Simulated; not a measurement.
# MgN2Sn2, r2SCAN: a self-consistent calculation at fixed positions

Program: an electronic-structure code (development build), plane waves with its own PAW datasets. The cell is a known structure type with other elements put in, then strained and with its atoms displaced. It was generated, and needn't be a real material.

## Input

Lengths are in Å, energies in eV and positions fractional. Keys for the starting density, mixing and convergence are left out.

```yaml
crystal:
  lattice:
    - [1.83522, 3.142016, -0.041158]
    - [-1.715202, 3.072724, -0.022678]
    - [-0.031816, -0.063453, 6.169341]
  atoms:
    - { symbol: Mg, position: [0.994574, 0.995676, 0.995204] }
    - { symbol: "N", position: [0.35907, 0.322578, 0.271946] }
    - { symbol: "N", position: [0.67003, 0.659512, 0.720152] }
    - { symbol: Sn, position: [0.33204, 0.336015, 0.620762] }
    - { symbol: Sn, position: [0.676524, 0.667671, 0.375575] }
kpoints:
  mp_grid: { grid: [6, 6, 3], shift: [0.0, 0.0, 0.5] }
magnetization:
  spin_polarized: false
scf:
  occupations: { method: methfessel_paxton, width: 0.0138 }
  lower_state_search: "off"
hamiltonian:
  pseudopotentials: { kind: paw }
  xc: r2scan
basis:
  ecutwfc: 500
```

## Result

- Free energy: -14765.2188 eV per cell, -2953.0438 eV per atom (its zero depends on the PAW datasets)
- Energy extrapolated to zero smearing: -14765.2188 eV per cell
- Valence electrons: 48
- k-points at the start of the run: 56
- Spin: not polarised

Electrons near each atom are the smooth valence density's integral over a sphere (radii in Å: Mg 1.40, N 1.02, Sn 1.40). The spheres may overlap, only waves up to 11 Å⁻¹ are summed, and the values aren't ionic charges.

| Atom | Electrons |
|---|---|
| Mg 1 | 8.80 |
| N 2 | 4.95 |
| N 3 | 4.97 |
| Sn 4 | 12.98 |
| Sn 5 | 13.00 |

Long-wave Fourier components of the smooth valence density, as its integral over the cell times exp(-iG·r), in electrons:

| h k l | d, Å | Re | Im |
|---|---|---|---|
| 0 0 1 | 6.168 | -9.78 | 0.03 |
| 1 0 0 | 3.134 | -4.66 | 0.81 |
| 1 1 0 | 3.105 | -4.84 | 0.90 |
| 0 0 2 | 3.084 | 1.07 | 0.12 |
| 0 1 0 | 3.031 | -4.65 | 0.09 |
| 1 0 -1 | 2.815 | 8.32 | -0.47 |
| 1 1 -1 | 2.796 | 16.4 | -0.21 |
| 1 0 1 | 2.773 | 16.5 | 0.53 |
| 1 1 1 | 2.751 | 9.57 | 0.65 |
| 0 1 -1 | 2.722 | 9.08 | 0.23 |
| 0 1 1 | 2.719 | 16.1 | -0.02 |
| 1 0 -2 | 2.219 | 17.8 | -0.88 |
| 1 1 -2 | 2.211 | -0.71 | 0.34 |
| 1 0 2 | 2.178 | -0.60 | 0.44 |

This state isn't known to be the ground state.
